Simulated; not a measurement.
# FeGe4Se9, r2SCAN: a self-consistent calculation at fixed positions

Program: an electronic-structure code (development build), plane waves with its own PAW datasets. The cell is a known structure type with other elements put in, at an estimated volume. It was generated, and needn't be a real material.

## Input

Lengths are in Å, energies in eV and positions fractional. Keys for the starting density, mixing and convergence are left out.

```yaml
crystal:
  lattice:
    - [4.432883, 6.924565, 0.0]
    - [4.432883, -6.924565, 0.0]
    - [6.502135, 0.0, -5.083685]
  atoms:
    - { symbol: Fe, position: [0.0, 0.0, 0.0] }
    - { symbol: Ge, position: [0.3079, 0.6921, 0.0] }
    - { symbol: Se, position: [0.865, 0.721, 0.512] }
    - { symbol: Se, position: [0.279, 0.135, 0.488] }
    - { symbol: Ge, position: [0.6109, 0.1937, 0.3129] }
    - { symbol: Ge, position: [0.8063, 0.3891, 0.6871] }
    - { symbol: Se, position: [0.755, 0.245, 0.0] }
    - { symbol: Ge, position: [0.9873, 0.0127, 0.5] }
    - { symbol: Se, position: [0.144, 0.298, 0.157] }
    - { symbol: Se, position: [0.702, 0.856, 0.843] }
    - { symbol: Se, position: [0.446, 0.084, 0.846] }
    - { symbol: Se, position: [0.916, 0.554, 0.154] }
    - { symbol: Se, position: [0.488, 0.854, 0.644] }
    - { symbol: Se, position: [0.146, 0.512, 0.356] }
kpoints:
  mp_grid: { grid: [4, 4, 4], shift: [0.5, 0.5, 0.0] }
magnetization:
  spin_polarized: false
scf:
  occupations: { method: fermi_dirac }
  lower_state_search: "off"
hamiltonian:
  pseudopotentials: { kind: paw }
  xc: r2scan
basis:
  ecutwfc: 500
```

## Result

- Free energy: -70982.1976 eV per cell, -5070.1570 eV per atom (its zero depends on the PAW datasets)
- Energy extrapolated to zero smearing: -70982.1100 eV per cell
- Valence electrons: 216
- k-points at the start of the run: 22
- Spin: not polarised

Electrons near each atom are the smooth valence density's integral over a sphere (radii in Å: Fe 1.40, Ge 1.40, Se 1.40). The spheres may overlap, only waves up to 11 Å⁻¹ are summed, and the values aren't ionic charges.

| Atom | Electrons |
|---|---|
| Fe 1 | 14.68 |
| Ge 2 | 14.72 |
| Se 3 | 15.51 |
| Se 4 | 15.51 |
| Ge 5 | 13.99 |
| Ge 6 | 13.99 |
| Se 7 | 15.65 |
| Ge 8 | 14.81 |
| Se 9 | 15.67 |
| Se 10 | 15.67 |
| Se 11 | 15.46 |
| Se 12 | 15.46 |
| Se 13 | 15.69 |
| Se 14 | 15.69 |

Long-wave Fourier components of the smooth valence density, as its integral over the cell times exp(-iG·r), in electrons:

| h k l | d, Å | Re | Im |
|---|---|---|---|
| 0 1 1 | 6.953 | -26.5 | 29.6 |
| 1 0 1 | 6.953 | -26.5 | -29.6 |
| 1 -1 0 | 6.925 | -22.7 | -0.66 |
| 0 0 1 | 5.084 | 4.81 | 0.00 |
| 0 1 0 | 5.080 | 21.4 | -11.8 |
| 1 0 0 | 5.080 | 21.4 | 11.8 |
| 1 1 1 | 4.106 | 49.3 | 0.00 |
| 1 -1 1 | 4.098 | -18.2 | 19.4 |
| 1 -1 -1 | 4.098 | -18.2 | 19.4 |
| 1 1 2 | 4.020 | -4.04 | 0.00 |
| 1 -2 -1 | 4.003 | 0.88 | -15.1 |
| 2 -1 1 | 4.003 | 0.88 | -15.1 |
| 0 1 2 | 3.535 | 31.8 | 31.5 |
| 1 0 2 | 3.535 | 31.8 | -31.5 |

This state isn't known to be the ground state.
